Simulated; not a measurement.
# Sc3OsC4, a composed functional: a self-consistent calculation at fixed positions

Program: an electronic-structure code (development build), plane waves with its own PAW datasets. The cell is disordered. It was generated, and needn't be a real material.

## Input

Lengths are in Å, energies in eV and positions fractional. Keys for the starting density, mixing and convergence are left out.

```yaml
crystal:
  lattice:
    - [4.543888, 1.094222, -0.469418]
    - [-0.39798, 4.141813, -1.12126]
    - [1.050256, 0.795164, 4.891682]
  atoms:
    - { symbol: Sc, position: [0.439651, 0.671525, 0.523067] }
    - { symbol: Sc, position: [0.427709, 0.399352, 0.998181] }
    - { symbol: Sc, position: [0.046152, 0.047844, 0.263782] }
    - { symbol: Os, position: [0.917974, 0.582842, 0.744599] }
    - { symbol: C, position: [0.256916, 0.190276, 0.636099] }
    - { symbol: C, position: [0.768058, 0.056721, 0.693301] }
    - { symbol: C, position: [0.782744, 0.665248, 0.162354] }
    - { symbol: C, position: [0.566554, 0.031155, 0.258581] }
kpoints:
  mp_grid: { grid: [4, 4, 4], shift: [0.5, 0.0, 0.0] }
magnetization:
  spin_polarized: false
scf:
  occupations: { method: fermi_dirac }
  lower_state_search: "off"
hamiltonian:
  pseudopotentials: { kind: paw }
  xc:
    exchange: { pbe: { weight: 1.0, kappa: 0.534, mu: 0.1174 } }
    correlation: lda
total_charge: -2
basis:
  ecutwfc: 420
```

## Result

- Free energy: -18659.2807 eV per cell, -2332.4101 eV per atom (its zero depends on the PAW datasets)
- Energy extrapolated to zero smearing: -18659.2158 eV per cell
- Valence electrons: 67
- k-points at the start of the run: 32
- Spin: not polarised

Electrons near each atom are the smooth valence density's integral over a sphere (radii in Å: Sc 1.40, Os 1.40, C 1.06). The spheres may overlap, only waves up to 11 Å⁻¹ are summed, and the values aren't ionic charges.

| Atom | Electrons |
|---|---|
| Sc 1 | 10.39 |
| Sc 2 | 10.30 |
| Sc 3 | 10.14 |
| Os 4 | 15.42 |
| C 5 | 3.84 |
| C 6 | 3.69 |
| C 7 | 3.94 |
| C 8 | 3.84 |

Long-wave Fourier components of the smooth valence density, as its integral over the cell times exp(-iG·r), in electrons:

| h k l | d, Å | Re | Im |
|---|---|---|---|
| 0 0 1 | 4.962 | -2.93 | 5.04 |
| 1 0 0 | 4.574 | 1.32 | 1.32 |
| 0 1 0 | 4.208 | -7.44 | 4.00 |
| 1 0 1 | 3.675 | -4.40 | 5.34 |
| 0 1 -1 | 3.468 | -1.25 | 7.47 |
| 1 1 0 | 3.420 | -1.62 | 0.03 |
| 1 0 -1 | 3.119 | 2.99 | -1.37 |
| 0 1 1 | 3.001 | -8.09 | -19.7 |
| 1 -1 0 | 2.851 | 9.40 | -2.47 |
| 1 1 1 | 2.821 | -5.51 | -0.86 |
| 1 1 -1 | 2.811 | 1.64 | 19.0 |
| 1 -1 1 | 2.718 | 8.74 | -15.7 |
| 0 0 2 | 2.481 | -6.56 | -5.40 |
| 1 0 2 | 2.347 | -17.5 | -7.05 |

This state isn't known to be the ground state.
